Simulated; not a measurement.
# NaN2Cr, PBE0: a self-consistent calculation at fixed positions

Program: an electronic-structure code (development build), plane waves with its own PAW datasets. The cell is a known structure type with other elements put in, at an estimated volume. It was generated, and needn't be a real material.

## Input

Lengths are in Å, energies in eV and positions fractional. Keys for the starting density, mixing and convergence are left out.

```yaml
crystal:
  lattice:
    - [3.11839646, 0.0, 0.0]
    - [-1.55919823, 2.70061377, 0.0]
    - [0.0, -1.80040516, 5.21142083]
  atoms:
    - { symbol: Na, position: [0.0, 0.0, 0.0] }
    - { symbol: "N", position: [0.234, 0.468, 0.702] }
    - { symbol: "N", position: [0.766, 0.532, 0.298] }
    - { symbol: Cr, position: [0.5, 0.0, 0.5], spin: 3.0 }
kpoints:
  mp_grid: { grid: [7, 7, 4], shift: [0, 0, 0] }
magnetization:
  spin_polarized: true
scf:
  occupations: { method: fermi_dirac, width: 0.0861 }
hamiltonian:
  pseudopotentials: { kind: paw }
  xc: pbe0
basis:
  ecutwfc: 420
```

## Result

- Free energy: -5630.5221 eV per cell, -1407.6305 eV per atom (its zero depends on the PAW datasets)
- Energy extrapolated to zero smearing: -5630.5188 eV per cell
- Valence electrons: 33
- k-points at the start of the run: 60
- Spin: collinear
- Total spin moment of the cell: about 1.0 μB

Electrons near each atom are the smooth valence density's integral over a sphere (radii in Å: Na 1.40, N 1.02, Cr 1.40). The spheres may overlap, only waves up to 11 Å⁻¹ are summed, and the values aren't ionic charges. The spin moments are the program's own, from other spheres that don't overlap.

| Atom | Electrons | Spin moment, μB |
|---|---|---|
| Na 1 | 8.61 | -0.02 |
| N 2 | 4.74 | -0.79 |
| N 3 | 4.74 | -0.79 |
| Cr 4 | 13.76 | 2.39 |

Long-wave Fourier components of the smooth valence density, as its integral over the cell times exp(-iG·r), in electrons:

| h k l | d, Å | Re | Im |
|---|---|---|---|
| 0 0 1 | 5.211 | -6.63 | 0.00 |
| 0 1 -1 | 2.661 | -1.57 | 0.00 |
| 1 0 0 | 2.661 | -1.57 | 0.00 |
| 1 -1 0 | 2.661 | -1.57 | 0.00 |
| 0 0 2 | 2.606 | 9.65 | 0.00 |
| 0 1 0 | 2.553 | 8.78 | 0.00 |
| 1 0 -1 | 2.553 | 8.78 | 0.00 |
| 1 -1 1 | 2.553 | 8.78 | 0.00 |
| 1 0 1 | 2.222 | 17.5 | 0.00 |
| 1 -1 -1 | 2.222 | 17.5 | 0.00 |
| 0 1 -2 | 2.222 | 17.5 | 0.00 |
| 0 1 1 | 2.044 | 0.68 | 0.00 |
| 1 0 -2 | 2.044 | 0.69 | 0.00 |
| 1 -1 2 | 2.044 | 0.69 | 0.00 |

This state isn't known to be the ground state. A hybrid can settle in a wrong state on a partly filled d or f shell, so these values are doubtful.
